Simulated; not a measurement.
# Re2Ag2O8, PBE: a self-consistent calculation at fixed positions

Program: an electronic-structure code (development build), plane waves with its own PAW datasets. The cell is disordered. It was generated, and needn't be a real material.

## Input

Lengths are in Å, energies in eV and positions fractional. Keys for the starting density, mixing and convergence are left out.

```yaml
crystal:
  lattice:
    - [5.7909, -0.832818, 0.466694]
    - [-0.730969, 5.504101, -0.49386]
    - [-1.365066, 0.538345, 5.881685]
  atoms:
    - { symbol: Re, position: [0.783801, 0.351475, 0.598355] }
    - { symbol: Re, position: [0.338054, 0.621928, 0.902077] }
    - { symbol: Ag, position: [0.263068, 0.398418, 0.389667] }
    - { symbol: Ag, position: [0.758606, 0.880305, 0.296181] }
    - { symbol: O, position: [0.737001, 0.827046, 0.718718] }
    - { symbol: O, position: [0.3821, 0.034035, 0.662624] }
    - { symbol: O, position: [0.190859, 0.979401, 0.100544] }
    - { symbol: O, position: [0.618706, 0.105553, 0.944299] }
    - { symbol: O, position: [0.129229, 0.156491, 0.770981] }
    - { symbol: O, position: [0.114188, 0.753551, 0.525652] }
    - { symbol: O, position: [0.877051, 0.501937, 0.137975] }
    - { symbol: O, position: [0.976479, 0.212767, 0.031241] }
kpoints:
  mp_grid: { grid: [3, 4, 3], shift: [0.5, 0.5, 0.0] }
magnetization:
  spin_polarized: false
scf:
  occupations: { method: fermi_dirac }
  lower_state_search: "off"
hamiltonian:
  pseudopotentials: { kind: paw }
  xc: pbe
basis:
  ecutwfc: 420
```

## Result

- Free energy: -41415.6217 eV per cell, -3451.3018 eV per atom (its zero depends on the PAW datasets)
- Energy extrapolated to zero smearing: -41415.3291 eV per cell
- Valence electrons: 116
- k-points at the start of the run: 18
- Spin: not polarised

Electrons near each atom are the smooth valence density's integral over a sphere (radii in Å: Re 1.40, Ag 1.40, O 0.95). The spheres may overlap, only waves up to 11 Å⁻¹ are summed, and the values aren't ionic charges.

| Atom | Electrons |
|---|---|
| Re 1 | 12.71 |
| Re 2 | 12.66 |
| Ag 3 | 17.73 |
| Ag 4 | 17.70 |
| O 5 | 5.22 |
| O 6 | 5.22 |
| O 7 | 5.19 |
| O 8 | 5.22 |
| O 9 | 5.20 |
| O 10 | 5.26 |
| O 11 | 5.21 |
| O 12 | 5.21 |

Long-wave Fourier components of the smooth valence density, as the integral over the cell of the density times exp(-iG·r), in electrons:

| h k l | d, Å | Re | Im |
|---|---|---|---|
| 0 0 1 | 5.986 | -7.84 | -2.76 |
| 1 0 0 | 5.572 | 6.43 | -0.95 |
| 0 1 0 | 5.356 | -0.50 | -2.94 |
| 1 -1 0 | 4.535 | 5.15 | 20.8 |
| 1 0 -1 | 4.436 | -6.82 | 5.02 |
| 0 1 -1 | 4.018 | 2.83 | 2.95 |
| 0 1 1 | 3.966 | 12.9 | 4.14 |
| 1 -1 -1 | 3.834 | -15.0 | 20.5 |
| 1 0 1 | 3.795 | 3.30 | -8.98 |
| 1 -1 1 | 3.429 | 3.16 | -11.5 |
| 1 1 0 | 3.420 | -7.63 | 9.10 |
| 1 1 -1 | 3.111 | -5.93 | -25.4 |
| 0 0 2 | 2.993 | -1.12 | 6.23 |
| 1 1 1 | 2.845 | 24.1 | 0.14 |

This state isn't known to be the ground state.
